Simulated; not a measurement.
# O6W2, r2SCAN +U: a self-consistent calculation at fixed positions

Program: an electronic-structure code (development build), plane waves with its own PAW datasets. The cell is strained, with displaced atoms. It was generated, and needn't be a real material.

## Input

Lengths are in Å, energies in eV and positions fractional. Keys for the starting density, mixing and convergence are left out.

```yaml
crystal:
  lattice:
    - [5.57167055, 0.0151093, -0.02468319]
    - [0.0151093, 5.53564016, -0.03265407]
    - [-0.01663162, -0.02200243, 3.77017602]
  atoms:
    - { symbol: O, position: [0.25020464, 0.23522733, 0.45198507] }
    - { symbol: O, position: [0.76373906, 0.74247636, 0.53513201] }
    - { symbol: W, position: [0.25026514, 0.24725645, 0.95134467] }
    - { symbol: W, position: [0.76289766, 0.74322682, 0.05718441] }
    - { symbol: O, position: [0.98741161, 0.98440835, 0.98367914] }
    - { symbol: O, position: [0.49618424, 0.00916506, 0.00271228] }
    - { symbol: O, position: [0.50920578, 0.51644663, 0.97670819] }
    - { symbol: O, position: [0.99958965, 0.49803986, 0.99613484] }
kpoints:
  mp_grid: { grid: [3, 3, 5], shift: [0.5, 0.0, 0.0] }
magnetization:
  spin_polarized: false
scf:
  occupations: { method: fermi_dirac }
  lower_state_search: "off"
hamiltonian:
  pseudopotentials: { kind: paw }
  xc: r2scan
  hubbard:
    projectors: all-electron-ortho-atomic
    sites:
      - { species: W, l: d, u_eff: 3.61 }
      - { species: O, l: p, u_eff: 1.08 }
basis:
  ecutwfc: 500
```

## Result

- Free energy: -24196.4559 eV per cell, -3024.5570 eV per atom (its zero depends on the PAW datasets)
- Energy extrapolated to zero smearing: -24196.4558 eV per cell
- Valence electrons: 64
- k-points at the start of the run: 23
- Spin: not polarised

Electrons near each atom are the smooth valence density's integral over a sphere (radii in Å: O 0.95, W 1.40). The spheres may overlap, only waves up to 11 Å⁻¹ are summed, and the values aren't ionic charges.

| Atom | Electrons |
|---|---|
| O 1 | 5.87 |
| O 2 | 5.90 |
| W 3 | 12.84 |
| W 4 | 13.32 |
| O 5 | 5.79 |
| O 6 | 5.74 |
| O 7 | 5.75 |
| O 8 | 5.81 |

Eigenvalues of the Hubbard occupation matrices (for one spin):

- O 1 2p: 0.79 0.81 0.84
- O 2 2p: 0.80 0.81 0.83
- W 3 5d: 0.30 0.33 0.33 0.36 0.38
- W 4 5d: 0.31 0.32 0.34 0.36 0.38
- O 5 2p: 0.77 0.83 0.86
- O 6 2p: 0.78 0.81 0.85
- O 7 2p: 0.77 0.84 0.86
- O 8 2p: 0.78 0.83 0.85

Long-wave Fourier components of the smooth valence density, as the integral over the cell of the density times exp(-iG·r), in electrons:

| h k l | d, Å | Re | Im |
|---|---|---|---|
| 1 0 0 | 5.571 | 1.30 | 0.62 |
| 0 1 0 | 5.535 | -0.03 | 0.78 |
| 1 1 0 | 3.937 | -28.0 | 0.12 |
| 1 -1 0 | 3.916 | 27.7 | -2.70 |
| 0 0 1 | 3.770 | 26.5 | 0.43 |
| 1 0 -1 | 3.135 | -2.11 | 0.45 |
| 0 1 -1 | 3.133 | -2.63 | 0.77 |
| 1 0 1 | 3.110 | 2.46 | 0.15 |
| 0 1 1 | 3.099 | 1.88 | -0.05 |
| 2 0 0 | 2.786 | -4.21 | 2.28 |
| 0 2 0 | 2.768 | -4.32 | -2.42 |
| 1 1 -1 | 2.743 | -3.86 | -1.17 |
| 1 -1 1 | 2.719 | 3.31 | 0.16 |
| 1 -1 -1 | 2.713 | 3.81 | -0.47 |

This state isn't known to be the ground state.
